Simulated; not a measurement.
# IrAlF5, r2SCAN: a self-consistent calculation at fixed positions

Program: an electronic-structure code (development build), plane waves with its own PAW datasets. The cell is a known structure type with other elements put in, then strained and with its atoms displaced. It was generated, and needn't be a real material.

## Input

Lengths are in Å, energies in eV and positions fractional. Keys for the starting density, mixing and convergence are left out.

```yaml
crystal:
  lattice:
    - [-0.068098, 0.025621, 3.442298]
    - [3.647162, -3.247145, 1.627707]
    - [3.594496, 3.102514, -1.769915]
  atoms:
    - { symbol: Ir, position: [0.998782, 0.008423, 0.985733] }
    - { symbol: Al, position: [0.963672, 0.48427, 0.497655] }
    - { symbol: F, position: [0.986336, 0.795098, 0.755153] }
    - { symbol: F, position: [0.054714, 0.27092, 0.287368] }
    - { symbol: F, position: [0.485692, 0.48236, 0.53362] }
    - { symbol: F, position: [0.750751, 0.773411, 0.198145] }
    - { symbol: F, position: [0.241548, 0.239045, 0.745868] }
kpoints:
  mp_grid: { grid: [6, 4, 4], shift: [0.0, 0.0, 0.5] }
magnetization:
  spin_polarized: false
scf:
  occupations: { method: fermi_dirac }
  lower_state_search: "off"
hamiltonian:
  pseudopotentials: { kind: paw }
  xc: r2scan
basis:
  ecutwfc: 500
```

## Result

- Free energy: -16535.2281 eV per cell, -2362.1754 eV per atom (its zero depends on the PAW datasets)
- Energy extrapolated to zero smearing: -16535.1551 eV per cell
- Valence electrons: 55
- k-points at the start of the run: 48
- Spin: not polarised

Electrons near each atom are the smooth valence density's integral over a sphere (radii in Å: Ir 1.40, Al 1.40, F 0.96). The spheres may overlap, only waves up to 11 Å⁻¹ are summed, and the values aren't ionic charges.

| Atom | Electrons |
|---|---|
| Ir 1 | 16.92 |
| Al 2 | 6.53 |
| F 3 | 7.16 |
| F 4 | 6.93 |
| F 5 | 6.92 |
| F 6 | 6.77 |
| F 7 | 6.89 |

Long-wave Fourier components of the smooth valence density, as its integral over the cell times exp(-iG·r), in electrons:

| h k l | d, Å | Re | Im |
|---|---|---|---|
| 0 1 0 | 4.875 | 8.11 | -1.93 |
| 0 0 1 | 4.692 | 6.32 | 2.93 |
| 0 1 1 | 3.617 | 18.7 | 5.46 |
| 0 1 -1 | 3.186 | 16.6 | 1.92 |
| 1 0 -1 | 3.155 | 5.68 | 2.51 |
| 1 1 0 | 3.061 | 2.77 | 1.10 |
| 1 0 0 | 3.044 | 16.0 | -1.76 |
| 1 1 -1 | 3.010 | 13.0 | -5.06 |
| 0 2 0 | 2.438 | -5.39 | 4.94 |
| 1 -1 -1 | 2.392 | -5.32 | -3.32 |
| 0 0 2 | 2.346 | -5.43 | -1.20 |
| 1 0 -2 | 2.332 | -8.61 | -3.94 |
| 1 2 0 | 2.296 | -7.03 | 2.89 |
| 0 2 1 | 2.284 | 2.91 | -0.08 |

This state isn't known to be the ground state.
